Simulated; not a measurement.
# Sc2Si2F7, PBE: a self-consistent calculation at fixed positions

Program: an electronic-structure code (development build), plane waves with its own PAW datasets. The cell is a known structure type with other elements put in, then strained and with its atoms displaced. It was generated, and needn't be a real material.

## Input

Lengths are in Å, energies in eV and positions fractional. Keys for the starting density, mixing and convergence are left out.

```yaml
crystal:
  lattice:
    - [3.240249, 4.6493, -0.036082]
    - [3.335869, -4.722408, 0.110732]
    - [1.026857, 0.066987, -4.634424]
  atoms:
    - { symbol: Sc, position: [0.312536, 0.693702, 0.514359] }
    - { symbol: Sc, position: [0.684313, 0.29618, 0.505068] }
    - { symbol: Si, position: [0.227543, 0.24546, 0.065917] }
    - { symbol: Si, position: [0.7845, 0.796893, 0.938772] }
    - { symbol: F, position: [0.007303, 0.999284, 0.010675] }
    - { symbol: F, position: [0.432705, 0.413764, 0.755877] }
    - { symbol: F, position: [0.622762, 0.588325, 0.236064] }
    - { symbol: F, position: [0.391005, 0.095205, 0.267159] }
    - { symbol: F, position: [0.901211, 0.603019, 0.74243] }
    - { symbol: F, position: [0.59644, 0.906193, 0.731641] }
    - { symbol: F, position: [0.119215, 0.39937, 0.275426] }
kpoints:
  mp_grid: { grid: [4, 4, 4], shift: [0.0, 0.0, 0.5] }
magnetization:
  spin_polarized: false
scf:
  occupations: { method: fermi_dirac }
  lower_state_search: "off"
hamiltonian:
  pseudopotentials: { kind: paw }
  xc: pbe
basis:
  ecutwfc: 420
```

## Result

- Free energy: -11196.9935 eV per cell, -1017.9085 eV per atom (its zero depends on the PAW datasets)
- Energy extrapolated to zero smearing: -11196.8392 eV per cell
- Valence electrons: 79
- k-points at the start of the run: 32
- Spin: not polarised

Electrons near each atom are the smooth valence density's integral over a sphere (radii in Å: Sc 1.40, Si 1.40, F 0.96). The spheres may overlap, only waves up to 11 Å⁻¹ are summed, and the values aren't ionic charges.

| Atom | Electrons |
|---|---|
| Sc 1 | 9.70 |
| Sc 2 | 9.78 |
| Si 3 | 6.73 |
| Si 4 | 6.76 |
| F 5 | 7.02 |
| F 6 | 6.85 |
| F 7 | 6.83 |
| F 8 | 6.77 |
| F 9 | 6.78 |
| F 10 | 6.79 |
| F 11 | 6.86 |

Long-wave Fourier components of the smooth valence density, as its integral over the cell times exp(-iG·r), in electrons:

| h k l | d, Å | Re | Im |
|---|---|---|---|
| 0 1 0 | 5.373 | -8.99 | -0.17 |
| 1 0 0 | 5.237 | -10.5 | 0.41 |
| 1 -1 0 | 4.683 | 2.99 | -1.56 |
| 0 0 1 | 4.644 | -8.39 | 0.76 |
| 1 0 1 | 3.847 | 3.06 | -0.97 |
| 0 1 1 | 3.815 | 1.25 | 0.00 |
| 1 -1 1 | 3.352 | 18.9 | -2.88 |
| 0 1 -1 | 3.274 | 17.7 | 1.28 |
| 1 -1 -1 | 3.246 | 19.6 | 1.08 |
| 1 1 0 | 3.217 | -1.18 | 0.28 |
| 1 0 -1 | 3.193 | 18.5 | 1.83 |
| 1 1 1 | 2.943 | -16.1 | 1.25 |
| 1 -2 0 | 2.840 | 5.60 | 1.00 |
| 2 -1 0 | 2.779 | 9.58 | 1.44 |

This state isn't known to be the ground state.
